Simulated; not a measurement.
# Ti2Sb4, PBE with spin-orbit coupling: a self-consistent calculation at fixed positions

Program: an electronic-structure code (development build), plane waves with its own PAW datasets. The cell is a known structure type with other elements put in, at an estimated volume. It was generated, and needn't be a real material.

## Input

Lengths are in Å, energies in eV and positions fractional. Keys for the starting density, mixing and convergence are left out.

```yaml
crystal:
  lattice:
    - [4.71731424, 0.0, 0.0]
    - [0.0, 3.97005329, 0.0]
    - [-1.72148042, 0.0, 8.4199664]
  atoms:
    - { symbol: Ti, position: [0.41978, 0.25, 0.2847], spin: 1, spin_axis: [-0.20031, 0.0, 0.97973] }
    - { symbol: Ti, position: [0.58022, 0.75, 0.7153], spin: 1, spin_axis: [-0.20031, 0.0, 0.97973] }
    - { symbol: Sb, position: [0.82881, 0.25, 0.02234] }
    - { symbol: Sb, position: [0.17119, 0.75, 0.97766] }
    - { symbol: Sb, position: [0.0391, 0.25, 0.6047] }
    - { symbol: Sb, position: [0.9609, 0.75, 0.3953] }
kpoints:
  mp_grid: { grid: [4, 5, 2], shift: [0.5, 0.0, 0.0] }
magnetization:
  noncollinear: true
  spin_orbit: true
scf:
  occupations: { method: fermi_dirac, width: 0.0242 }
hamiltonian:
  pseudopotentials: { kind: paw_fr }
  xc: pbe
basis:
  ecutwfc: 420
```

## Result

- Free energy: -30944.4611 eV per cell, -5157.4102 eV per atom (its zero depends on the PAW datasets)
- Energy extrapolated to zero smearing: -30944.4556 eV per cell
- Valence electrons: 84
- k-points at the start of the run: 12
- Spin: spinor wavefunctions
- Total spin moment of the cell: about (1.7, 0.0, 2.9) μB

Electrons near each atom are the smooth valence density's integral over a sphere (radii in Å: Ti 1.40, Sb 1.40). The spheres may overlap, only waves up to 11 Å⁻¹ are summed, and the values aren't ionic charges. The spin moments are the program's own, under a smooth weight round each atom that overlaps its neighbours', so an atom can show some of a neighbour's spin and they needn't add up to the total.

| Atom | Electrons | Spin moment (x, y, z), μB |
|---|---|---|
| Ti 1 | 10.49 | 0.61, 0.00, 1.03 |
| Ti 2 | 10.49 | 0.61, 0.00, 1.03 |
| Sb 3 | 13.23 | -0.01, 0.00, -0.01 |
| Sb 4 | 13.23 | -0.01, 0.00, -0.01 |
| Sb 5 | 13.23 | 0.00, 0.00, 0.00 |
| Sb 6 | 13.23 | 0.00, 0.00, 0.00 |

Long-wave Fourier components of the smooth valence density, as its integral over the cell times exp(-iG·r), in electrons:

| h k l | d, Å | Re | Im |
|---|---|---|---|
| 0 0 1 | 8.420 | 0.73 | 0.00 |
| 1 0 0 | 4.622 | 17.2 | 0.00 |
| 1 0 -1 | 4.444 | -0.86 | 0.00 |
| 0 0 2 | 4.210 | 10.6 | 0.00 |
| 1 0 1 | 3.747 | -5.33 | 0.00 |
| 0 1 1 | 3.591 | -6.45 | 0.00 |
| 0 1 -1 | 3.591 | 6.45 | 0.00 |
| 1 0 -2 | 3.478 | 23.2 | 0.00 |
| 1 1 0 | 3.011 | 4.37 | 0.00 |
| 1 -1 0 | 3.011 | -4.37 | 0.00 |
| 1 1 -1 | 2.961 | -1.26 | 0.00 |
| 1 -1 -1 | 2.961 | 1.26 | 0.00 |
| 0 1 2 | 2.888 | -15.5 | 0.00 |
| 0 1 -2 | 2.888 | 15.5 | 0.00 |

This state isn't known to be the ground state.
